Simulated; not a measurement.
# Pt2Nb, PBE: a self-consistent calculation at fixed positions

Program: an electronic-structure code (development build), plane waves with its own PAW datasets. The cell matches entry 1523673 of the Crystallography Open Database, at 1.033 times its volume per atom.

## Input

Lengths are in Å, energies in eV and positions fractional. Keys for the starting density, mixing and convergence are left out.

```yaml
crystal:
  lattice:
    - [0.0, 0.0, 3.993848]
    - [2.831376, 0.0, 0.0]
    - [1.415688, 4.275368, -1.996924]
  atoms:
    - { symbol: Pt, position: [0.337, 0.663, 0.674] }
    - { symbol: Pt, position: [0.663, 0.337, 0.326] }
    - { symbol: Nb, position: [0.0, 0.0, 0.0] }
kpoints:
  mp_grid: { grid: [5, 7, 4], shift: [0.5, 0.0, 0.0] }
magnetization:
  spin_polarized: false
scf:
  occupations: { method: fermi_dirac, width: 0.0208 }
  lower_state_search: "off"
hamiltonian:
  pseudopotentials: { kind: paw }
  xc: pbe
basis:
  ecutwfc: 420
```

## Result

- Free energy: -29600.4591 eV per cell, -9866.8197 eV per atom (its zero depends on the PAW datasets)
- Energy extrapolated to zero smearing: -29600.4580 eV per cell
- Valence electrons: 49
- k-points at the start of the run: 71
- Spin: not polarised

Electrons near each atom are the smooth valence density's integral over a sphere (radii in Å: Pt 1.40, Nb 1.40). The spheres may overlap, only waves up to 11 Å⁻¹ are summed, and the values aren't ionic charges.

| Atom | Electrons |
|---|---|
| Pt 1 | 17.12 |
| Pt 2 | 17.12 |
| Nb 3 | 11.40 |

Long-wave Fourier components of the smooth valence density, as its integral over the cell times exp(-iG·r), in electrons:

| h k l | d, Å | Re | Im |
|---|---|---|---|
| 0 0 1 | 4.275 | -3.54 | 0.00 |
| 1 0 0 | 3.619 | -4.98 | 0.00 |
| 1 0 -1 | 3.619 | -4.98 | 0.00 |
| 0 1 0 | 2.688 | -4.23 | 0.00 |
| 0 1 1 | 2.688 | -4.23 | 0.00 |
| 1 0 1 | 2.320 | 20.8 | 0.00 |
| 1 0 -2 | 2.320 | 20.8 | 0.00 |
| 1 1 0 | 2.310 | 20.7 | 0.00 |
| 1 -1 -1 | 2.310 | 20.7 | 0.00 |
| 0 0 2 | 2.138 | -4.07 | 0.00 |
| 1 1 1 | 2.032 | -2.23 | 0.00 |
| 1 1 -1 | 2.032 | -2.23 | 0.00 |
| 1 -1 0 | 2.032 | -2.24 | 0.00 |
| 1 -1 -2 | 2.032 | -2.23 | 0.00 |

This state isn't known to be the ground state.
